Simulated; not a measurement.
# Pb2Sb2O4Cl2, BLYP: a self-consistent calculation at fixed positions

Program: an electronic-structure code (development build), plane waves with its own PAW datasets. The cell is a known structure type with other elements put in, at an estimated volume, with no exact symmetry. It was generated, and needn't be a real material.

## Input

Lengths are in Å, energies in eV and positions fractional. Keys for the starting density, mixing and convergence are left out.

```yaml
crystal:
  lattice:
    - [5.59149924, -0.0083366, 0.00883528]
    - [2.80485958, -6.14064673, 0.01251384]
    - [-0.00859091, 0.00720412, -5.49660389]
  atoms:
    - { symbol: Pb, position: [0.384192, 0.239774, 0.748268] }
    - { symbol: Pb, position: [0.615008, 0.761435, 0.246811] }
    - { symbol: Sb, position: [0.085847, 0.840286, 0.753145] }
    - { symbol: Sb, position: [0.908636, 0.161251, 0.250469] }
    - { symbol: O, position: [0.221848, 0.000686, 0.005294] }
    - { symbol: O, position: [0.786232, 0.006178, 0.500837] }
    - { symbol: O, position: [0.788017, 0.999504, 0.999215] }
    - { symbol: O, position: [0.22954, 0.003249, 0.505805] }
    - { symbol: Cl, position: [0.740803, 0.501634, 0.737328] }
    - { symbol: Cl, position: [0.257804, 0.487014, 0.247964] }
kpoints:
  mp_grid: { grid: [4, 3, 4], shift: [0.0, 0.5, 0.5] }
magnetization:
  spin_polarized: false
scf:
  occupations: { method: fermi_dirac }
  lower_state_search: "off"
hamiltonian:
  pseudopotentials: { kind: paw }
  xc: blyp
basis:
  ecutwfc: 420
```

## Result

- Free energy: -41321.1274 eV per cell, -4132.1127 eV per atom (its zero depends on the PAW datasets)
- Energy extrapolated to zero smearing: -41321.1274 eV per cell
- Valence electrons: 96
- k-points at the start of the run: 24
- Spin: not polarised

Electrons near each atom are the smooth valence density's integral over a sphere (radii in Å: Pb 1.40, Sb 1.40, O 0.95, Cl 1.28). The spheres may overlap, only waves up to 11 Å⁻¹ are summed, and the values aren't ionic charges.

| Atom | Electrons |
|---|---|
| Pb 1 | 11.80 |
| Pb 2 | 11.79 |
| Sb 3 | 13.25 |
| Sb 4 | 13.29 |
| O 5 | 5.72 |
| O 6 | 5.74 |
| O 7 | 5.75 |
| O 8 | 5.69 |
| Cl 9 | 6.21 |
| Cl 10 | 6.21 |

Long-wave Fourier components of the smooth valence density, as its integral over the cell times exp(-iG·r), in electrons:

| h k l | d, Å | Re | Im |
|---|---|---|---|
| 0 1 0 | 6.136 | 25.6 | -0.86 |
| 0 0 1 | 5.497 | -0.08 | 0.06 |
| 1 1 0 | 5.094 | 10.4 | 0.04 |
| 1 0 0 | 5.083 | 7.72 | 0.12 |
| 0 1 -1 | 4.100 | 0.09 | 0.70 |
| 0 1 1 | 4.089 | 0.78 | 0.87 |
| 1 1 -1 | 3.744 | 12.9 | 0.14 |
| 1 0 -1 | 3.735 | -13.3 | -0.50 |
| 1 1 1 | 3.729 | -12.4 | 0.70 |
| 1 0 1 | 3.728 | 14.1 | -0.17 |
| 1 2 0 | 3.306 | 16.5 | -0.30 |
| 1 -1 0 | 3.297 | 14.2 | -0.08 |
| 0 2 0 | 3.068 | 2.61 | 0.16 |
| 1 2 -1 | 2.838 | 34.0 | 0.39 |

This state isn't known to be the ground state.
